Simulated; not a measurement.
# Zr4Cr8, PBE: a self-consistent calculation at fixed positions

Program: an electronic-structure code (development build), plane waves with its own PAW datasets. The cell is a crystal's, with a point defect. It was generated, and needn't be a real material.

## Input

Lengths are in Å, energies in eV and positions fractional. Keys for the starting density, mixing and convergence are left out.

```yaml
crystal:
  lattice:
    - [-3.75032, 7.310886, 3.531765]
    - [3.642255, -0.004347, 3.432393]
    - [3.614137, 3.575466, 0.02377]
  atoms:
    - { symbol: Zr, position: [0.997793, 0.990619, 0.995518] }
    - { symbol: Zr, position: [0.501441, 0.489224, 0.00447] }
    - { symbol: Cr, position: [0.127753, 0.371429, 0.264214] }
    - { symbol: Zr, position: [0.620584, 0.877201, 0.25012] }
    - { symbol: Zr, position: [0.315892, 0.946048, 0.624891] }
    - { symbol: Cr, position: [0.809874, 0.442715, 0.607402] }
    - { symbol: Cr, position: [0.054603, 0.700418, 0.62391] }
    - { symbol: Cr, position: [0.561369, 0.179779, 0.625848] }
    - { symbol: Cr, position: [0.317843, 0.918723, 0.119799] }
    - { symbol: Cr, position: [0.816495, 0.43203, 0.114531] }
    - { symbol: Cr, position: [0.314527, 0.439366, 0.636292] }
    - { symbol: Cr, position: [0.8205, 0.958693, 0.622254] }
kpoints:
  mp_grid: { grid: [2, 4, 5], shift: [0.5, 0.5, 0.5] }
magnetization:
  spin_polarized: false
scf:
  occupations: { method: fermi_dirac }
  lower_state_search: "off"
hamiltonian:
  pseudopotentials: { kind: paw }
  xc: pbe
basis:
  ecutwfc: 420
```

## Result

- Free energy: -43754.5135 eV per cell, -3646.2095 eV per atom (its zero depends on the PAW datasets)
- Energy extrapolated to zero smearing: -43754.3314 eV per cell
- Valence electrons: 160
- k-points at the start of the run: 20
- Spin: not polarised

Electrons near each atom are the smooth valence density's integral over a sphere (radii in Å: Zr 1.40, Cr 1.40). The spheres may overlap, only waves up to 11 Å⁻¹ are summed, and the values aren't ionic charges.

| Atom | Electrons |
|---|---|
| Zr 1 | 10.12 |
| Zr 2 | 10.24 |
| Cr 3 | 13.17 |
| Zr 4 | 10.21 |
| Zr 5 | 10.83 |
| Cr 6 | 13.73 |
| Cr 7 | 13.65 |
| Cr 8 | 13.85 |
| Cr 9 | 13.83 |
| Cr 10 | 13.74 |
| Cr 11 | 13.80 |
| Cr 12 | 13.73 |

Long-wave Fourier components of the smooth valence density, as the integral over the cell of the density times exp(-iG·r), in electrons:

| h k l | d, Å | Re | Im |
|---|---|---|---|
| 1 0 0 | 8.380 | 2.32 | 0.91 |
| 0 1 1 | 4.352 | 0.66 | 4.51 |
| 1 0 1 | 4.296 | -5.79 | -3.43 |
| 2 0 0 | 4.190 | -10.5 | 13.2 |
| 0 1 0 | 4.171 | -3.37 | -3.68 |
| 1 -1 0 | 4.111 | -14.2 | -10.0 |
| 1 1 1 | 4.110 | -17.4 | -12.7 |
| 0 0 1 | 4.072 | -14.0 | 10.5 |
| 1 -1 -1 | 3.654 | -5.66 | -4.74 |
| 2 0 1 | 3.615 | -4.93 | 4.35 |
| 1 1 0 | 3.445 | -1.21 | 3.89 |
| 2 -1 0 | 3.346 | 6.47 | -2.68 |
| 2 1 1 | 3.260 | -1.13 | 4.38 |
| 1 0 -1 | 3.245 | 1.74 | -1.47 |

This state isn't known to be the ground state. Spin polarisation was switched off, and a magnetic state may lie much lower.
